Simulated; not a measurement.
# Nb2H4, HSE06: a self-consistent calculation at fixed positions

Program: an electronic-structure code (development build), plane waves with its own PAW datasets. The cell is strained, with displaced atoms. It was generated, and needn't be a real material.

## Input

Lengths are in Å, energies in eV and positions fractional. Keys for the starting density, mixing and convergence are left out.

```yaml
crystal:
  lattice:
    - [-2.295052, 0.02222, 2.304356]
    - [2.275599, -0.002206, 2.284903]
    - [-0.024427, 4.568222, 0.020014]
  atoms:
    - { symbol: Nb, position: [0.98285, 0.992979, 0.992916] }
    - { symbol: Nb, position: [0.544087, 0.53755, 0.548585] }
    - { symbol: H, position: [0.986603, 0.514516, 0.244841] }
    - { symbol: H, position: [0.524326, 0.941318, 0.764206] }
    - { symbol: H, position: [0.035685, 0.499592, 0.768942] }
    - { symbol: H, position: [0.505986, 0.951354, 0.251386] }
kpoints:
  mp_grid: { grid: [6, 6, 4], shift: [0, 0, 0] }
magnetization:
  spin_polarized: true
scf:
  occupations: { method: methfessel_paxton, width: 0.018 }
hamiltonian:
  pseudopotentials: { kind: paw }
  xc: hse06
basis:
  ecutwfc: 420
```

## Result

- Free energy: -9172.8942 eV per cell, -1528.8157 eV per atom (its zero depends on the PAW datasets)
- Energy extrapolated to zero smearing: -9172.8942 eV per cell
- Valence electrons: 30
- k-points at the start of the run: 76
- Spin: collinear, with every site's spin moment under 0.01 μB

Electrons near each atom are the smooth valence density's integral over a sphere (radii in Å: Nb 1.40, H 0.66). The spheres may overlap, only waves up to 11 Å⁻¹ are summed, and the values aren't ionic charges.

| Atom | Electrons |
|---|---|
| Nb 1 | 11.54 |
| Nb 2 | 11.58 |
| H 3 | 0.72 |
| H 4 | 0.85 |
| H 5 | 0.80 |
| H 6 | 0.72 |

Long-wave Fourier components of the smooth valence density, as its integral over the cell times exp(-iG·r), in electrons:

| h k l | d, Å | Re | Im |
|---|---|---|---|
| 0 0 1 | 4.568 | 0.63 | 3.36 |
| 1 0 0 | 3.252 | 0.21 | 2.91 |
| 0 1 0 | 3.225 | 0.13 | 2.63 |
| 1 0 1 | 2.667 | 10.7 | -2.35 |
| 0 1 -1 | 2.636 | 11.4 | 0.41 |
| 0 1 1 | 2.633 | 10.5 | -2.44 |
| 1 0 -1 | 2.632 | 11.4 | 0.55 |
| 1 1 0 | 2.295 | 6.65 | -1.75 |
| 1 -1 0 | 2.285 | 7.37 | 0.59 |
| 0 0 2 | 2.284 | 6.37 | -2.09 |
| 1 1 1 | 2.058 | 0.91 | 3.59 |
| 1 -1 1 | 2.053 | -0.18 | 1.80 |
| 1 1 -1 | 2.043 | 0.06 | 1.24 |
| 1 -1 -1 | 2.035 | 0.31 | -0.94 |

This state isn't known to be the ground state.
